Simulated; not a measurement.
# NRhMn3, r2SCAN: a self-consistent calculation at fixed positions

Program: an electronic-structure code (development build), plane waves with its own PAW datasets. The cell matches entry 1537736 of the Crystallography Open Database, at 0.967 times its volume per atom.

## Input

Lengths are in Å, energies in eV and positions fractional. Keys for the starting density, mixing and convergence are left out.

```yaml
crystal:
  lattice:
    - [3.89220881, 0.0, 0.0]
    - [0.0, 3.89220881, 0.0]
    - [0.0, 0.0, 3.89220881]
  atoms:
    - { symbol: "N", position: [0.0, 0.0, 0.0] }
    - { symbol: Rh, position: [0.5, 0.5, 0.5] }
    - { symbol: Mn, position: [0.0, 0.5, 0.5] }
    - { symbol: Mn, position: [0.5, 0.0, 0.5] }
    - { symbol: Mn, position: [0.5, 0.5, 0.0] }
kpoints:
  mp_grid: { grid: [5, 5, 5], shift: [0.5, 0.5, 0.5] }
magnetization:
  spin_polarized: false
scf:
  occupations: { method: fermi_dirac, width: 0.0319 }
  lower_state_search: "off"
hamiltonian:
  pseudopotentials: { kind: paw }
  xc: r2scan
basis:
  ecutwfc: 500
```

## Result

- Free energy: -18491.9759 eV per cell, -3698.3952 eV per atom (its zero depends on the PAW datasets)
- Energy extrapolated to zero smearing: -18491.9632 eV per cell
- Valence electrons: 67
- k-points at the start of the run: 10
- Spin: not polarised

Electrons near each atom are the smooth valence density's integral over a sphere (radii in Å: N 1.02, Rh 1.40, Mn 1.40). The spheres may overlap, only waves up to 11 Å⁻¹ are summed, and the values aren't ionic charges.

| Atom | Electrons |
|---|---|
| N 1 | 4.32 |
| Rh 2 | 19.79 |
| Mn 3 | 16.30 |
| Mn 4 | 16.30 |
| Mn 5 | 16.30 |

Long-wave Fourier components of the smooth valence density, as its integral over the cell times exp(-iG·r), in electrons:

| h k l | d, Å | Re | Im |
|---|---|---|---|
| 0 0 1 | 3.892 | -20.7 | 0.00 |
| 0 1 0 | 3.892 | -20.7 | 0.00 |
| 1 0 0 | 3.892 | -20.7 | 0.00 |
| 0 1 1 | 2.752 | 3.13 | 0.00 |
| 0 1 -1 | 2.752 | 3.13 | 0.00 |
| 1 0 1 | 2.752 | 3.13 | 0.00 |
| 1 0 -1 | 2.752 | 3.13 | 0.00 |
| 1 1 0 | 2.752 | 3.13 | 0.00 |
| 1 -1 0 | 2.752 | 3.13 | 0.00 |
| 1 1 1 | 2.247 | 19.7 | 0.00 |
| 1 1 -1 | 2.247 | 19.7 | 0.00 |
| 1 -1 1 | 2.247 | 19.7 | 0.00 |
| 1 -1 -1 | 2.247 | 19.7 | 0.00 |
| 0 0 2 | 1.946 | 30.1 | 0.00 |

This state isn't known to be the ground state.
